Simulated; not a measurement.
# H4Se8, a composed functional: a self-consistent calculation at fixed positions

Program: an electronic-structure code (development build), plane waves with its own PAW datasets. The cell is a known structure type with other elements put in, at an estimated volume, with no exact symmetry. It was generated, and needn't be a real material.

## Input

Lengths are in Å, energies in eV and positions fractional. Keys for the starting density, mixing and convergence are left out.

```yaml
crystal:
  lattice:
    - [5.73597482, 0.0023237, -0.00064789]
    - [0.0023237, 5.72813649, 0.00319092]
    - [-0.00064789, 0.00319092, 5.73132135]
  atoms:
    - { symbol: H, position: [0.99425, 0.982323, 0.017269] }
    - { symbol: H, position: [0.504033, 0.988196, 0.519257] }
    - { symbol: H, position: [0.496163, 0.491145, 0.011317] }
    - { symbol: H, position: [0.969717, 0.48529, 0.491114] }
    - { symbol: Se, position: [0.368662, 0.406989, 0.37928] }
    - { symbol: Se, position: [0.114174, 0.593552, 0.862593] }
    - { symbol: Se, position: [0.858621, 0.119928, 0.602112] }
    - { symbol: Se, position: [0.582894, 0.898996, 0.09632] }
    - { symbol: Se, position: [0.624449, 0.627539, 0.624574] }
    - { symbol: Se, position: [0.882019, 0.411051, 0.120153] }
    - { symbol: Se, position: [0.11604, 0.889558, 0.380647] }
    - { symbol: Se, position: [0.414072, 0.147575, 0.881668] }
kpoints:
  mp_grid: { grid: [3, 3, 3], shift: [0.0, 0.5, 0.0] }
magnetization:
  spin_polarized: false
scf:
  occupations: { method: fermi_dirac }
  lower_state_search: "off"
hamiltonian:
  pseudopotentials: { kind: paw }
  xc: { exchange: pbe, correlation: vwn5 }
basis:
  ecutwfc: 420
```

## Result

- Free energy: -44115.8624 eV per cell, -3676.3219 eV per atom (its zero depends on the PAW datasets)
- Energy extrapolated to zero smearing: -44115.7472 eV per cell
- Valence electrons: 132
- k-points at the start of the run: 14
- Spin: not polarised

Electrons near each atom are the smooth valence density's integral over a sphere (radii in Å: H 0.66, Se 1.40). The spheres may overlap, only waves up to 11 Å⁻¹ are summed, and the values aren't ionic charges.

| Atom | Electrons |
|---|---|
| H 1 | 0.49 |
| H 2 | 0.50 |
| H 3 | 0.51 |
| H 4 | 0.50 |
| Se 5 | 14.87 |
| Se 6 | 14.97 |
| Se 7 | 14.88 |
| Se 8 | 15.12 |
| Se 9 | 14.86 |
| Se 10 | 14.97 |
| Se 11 | 14.85 |
| Se 12 | 15.14 |

Long-wave Fourier components of the smooth valence density, as its integral over the cell times exp(-iG·r), in electrons:

| h k l | d, Å | Re | Im |
|---|---|---|---|
| 1 0 0 | 5.736 | -3.45 | 1.34 |
| 0 0 1 | 5.731 | -0.42 | 1.53 |
| 0 1 0 | 5.728 | -4.32 | -0.82 |
| 1 1 0 | 4.055 | -3.90 | 4.38 |
| 1 0 -1 | 4.055 | -0.55 | 2.27 |
| 1 0 1 | 4.054 | -8.80 | -2.69 |
| 0 1 1 | 4.054 | -0.60 | -3.16 |
| 1 -1 0 | 4.051 | -5.49 | 1.64 |
| 0 1 -1 | 4.049 | -1.94 | -0.64 |
| 1 1 1 | 3.311 | -42.4 | -2.86 |
| 1 -1 -1 | 3.310 | -32.7 | -2.94 |
| 1 1 -1 | 3.309 | -32.5 | 4.04 |
| 1 -1 1 | 3.307 | -36.2 | -3.84 |
| 2 0 0 | 2.868 | 13.4 | 0.35 |

This state isn't known to be the ground state.
